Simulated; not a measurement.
# O3PbTi, revPBE0: a self-consistent calculation at fixed positions

Program: an electronic-structure code (development build), plane waves with its own PAW datasets. The cell is strained, with displaced atoms. It was generated, and needn't be a real material.

## Input

Lengths are in Å, energies in eV and positions fractional. Keys for the starting density, mixing and convergence are left out.

```yaml
crystal:
  lattice:
    - [3.94870285, 0.00089763, -0.00445933]
    - [0.00089763, 3.93335002, 0.00054379]
    - [-0.00472308, 0.00057595, 4.18610326]
  atoms:
    - { symbol: O, position: [0.50324435, 0.99343133, 0.61751234], spin: 0.0 }
    - { symbol: O, position: [0.00110632, 0.50375997, 0.61385175], spin: 0.0 }
    - { symbol: O, position: [0.49593243, 0.49906431, 0.12972314], spin: 0.0 }
    - { symbol: Pb, position: [0.99781664, 0.00209924, 0.00337434], spin: 0.0 }
    - { symbol: Ti, position: [0.50422191, 0.4963395, 0.52524282], spin: 1.0 }
kpoints:
  mp_grid: { grid: [3, 3, 3], shift: [0, 0, 0] }
magnetization:
  spin_polarized: true
scf:
  occupations: { method: fermi_dirac }
hamiltonian:
  pseudopotentials: { kind: paw }
  xc: revpbe0
basis:
  ecutwfc: 420
```

## Result

The hybrid ran on the mesh above. Its free energy and density were then corrected to a 5×5×4 mesh, by adding the change that a revPBE run showed between the two meshes.

- Free energy: -16125.5176 eV per cell, -3225.1035 eV per atom (its zero depends on the PAW datasets)
- Valence electrons: 44
- k-points at the start of the run: 14
- Spin: collinear, with every site's spin moment under 0.01 μB

Electrons near each atom are the smooth valence density's integral over a sphere (radii in Å: O 0.95, Pb 1.40, Ti 1.40). The spheres may overlap, only waves up to 11 Å⁻¹ are summed, and the values aren't ionic charges.

| Atom | Electrons |
|---|---|
| O 1 | 5.74 |
| O 2 | 5.74 |
| O 3 | 5.82 |
| Pb 4 | 11.77 |
| Ti 5 | 12.21 |

Long-wave Fourier components of the smooth valence density, as the integral over the cell of the density times exp(-iG·r), in electrons:

| h k l | d, Å | Re | Im |
|---|---|---|---|
| 0 0 1 | 4.186 | -3.30 | 4.31 |
| 1 0 0 | 3.949 | -4.30 | 0.29 |
| 0 1 0 | 3.933 | -4.31 | -0.01 |
| 1 0 -1 | 2.876 | 11.0 | -2.09 |
| 1 0 1 | 2.869 | 10.7 | 1.68 |
| 0 1 1 | 2.867 | 10.8 | 1.86 |
| 0 1 -1 | 2.866 | 11.1 | -2.20 |
| 1 1 0 | 2.787 | 9.26 | 0.15 |
| 1 -1 0 | 2.786 | 9.25 | 0.13 |
| 1 1 -1 | 2.322 | 7.80 | 6.92 |
| 1 -1 -1 | 2.321 | 7.88 | 7.19 |
| 1 1 1 | 2.319 | 7.92 | -6.76 |
| 1 -1 1 | 2.317 | 7.84 | -6.48 |
| 0 0 2 | 2.093 | 9.92 | -11.5 |

This state isn't known to be the ground state. A hybrid can settle in a wrong state on a partly filled d or f shell, so these values are doubtful.
